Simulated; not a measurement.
# SnOYb3, PBE: a self-consistent calculation at fixed positions

Program: an electronic-structure code (development build), plane waves with its own PAW datasets. The cell is a slab in vacuum. It was generated, and needn't be a real material.

## Input

Lengths are in Å, energies in eV and positions fractional. Keys for the starting density, mixing and convergence are left out.

```yaml
crystal:
  lattice:
    - [6.643604, 0.0, 0.0]
    - [0.114125, 4.904025, 0.0]
    - [0.0, 0.0, 15.511193]
  atoms:
    - { symbol: Sn, position: [0.899479, 0.033169, 0.059601] }
    - { symbol: O, position: [0.363706, 0.46745, 0.05518] }
    - { symbol: Yb, position: [0.620775, 0.512025, 0.163636] }
    - { symbol: Yb, position: [0.108079, 0.499347, 0.160253] }
    - { symbol: Yb, position: [0.381477, 0.980742, 0.054604] }
kpoints:
  mp_grid: { grid: [3, 4, 1], shift: [0.5, 0.5, 0.0] }
magnetization:
  spin_polarized: false
scf:
  occupations: { method: fermi_dirac }
  lower_state_search: "off"
hamiltonian:
  pseudopotentials: { kind: paw }
  xc: pbe
basis:
  ecutwfc: 420
```

## Result

- Free energy: -47977.5969 eV per cell, -9595.5194 eV per atom (its zero depends on the PAW datasets)
- Energy extrapolated to zero smearing: -47977.4454 eV per cell
- Valence electrons: 92
- k-points at the start of the run: 6
- Spin: not polarised

Electrons near each atom are the smooth valence density's integral over a sphere (radii in Å: Sn 1.40, O 0.95, Yb 1.40). The spheres may overlap, only waves up to 11 Å⁻¹ are summed, and the values aren't ionic charges.

| Atom | Electrons |
|---|---|
| Sn 1 | 12.22 |
| O 2 | 5.57 |
| Yb 3 | 22.03 |
| Yb 4 | 22.05 |
| Yb 5 | 21.99 |

Long-wave Fourier components of the smooth valence density, as its integral over the cell times exp(-iG·r), in electrons:

| h k l | d, Å | Re | Im |
|---|---|---|---|
| 0 0 1 | 15.511 | 65.3 | -55.0 |
| 0 0 2 | 7.756 | 11.2 | -66.6 |
| 1 0 0 | 6.642 | -8.49 | -10.4 |
| 1 0 1 | 6.106 | -10.7 | -8.29 |
| 1 0 -1 | 6.106 | -5.69 | -12.8 |
| 0 0 3 | 5.170 | -22.8 | -36.6 |
| 1 0 2 | 5.045 | -13.6 | -5.65 |
| 1 0 -2 | 5.045 | -1.48 | -14.4 |
| 0 1 0 | 4.904 | -14.7 | 0.43 |
| 0 1 1 | 4.676 | 3.30 | 24.6 |
| 0 1 -1 | 4.676 | 1.62 | -25.0 |
| 0 1 2 | 4.145 | 35.3 | 17.2 |
| 0 1 -2 | 4.145 | 34.2 | -19.8 |
| 1 0 3 | 4.080 | -16.1 | -0.73 |

This state isn't known to be the ground state.
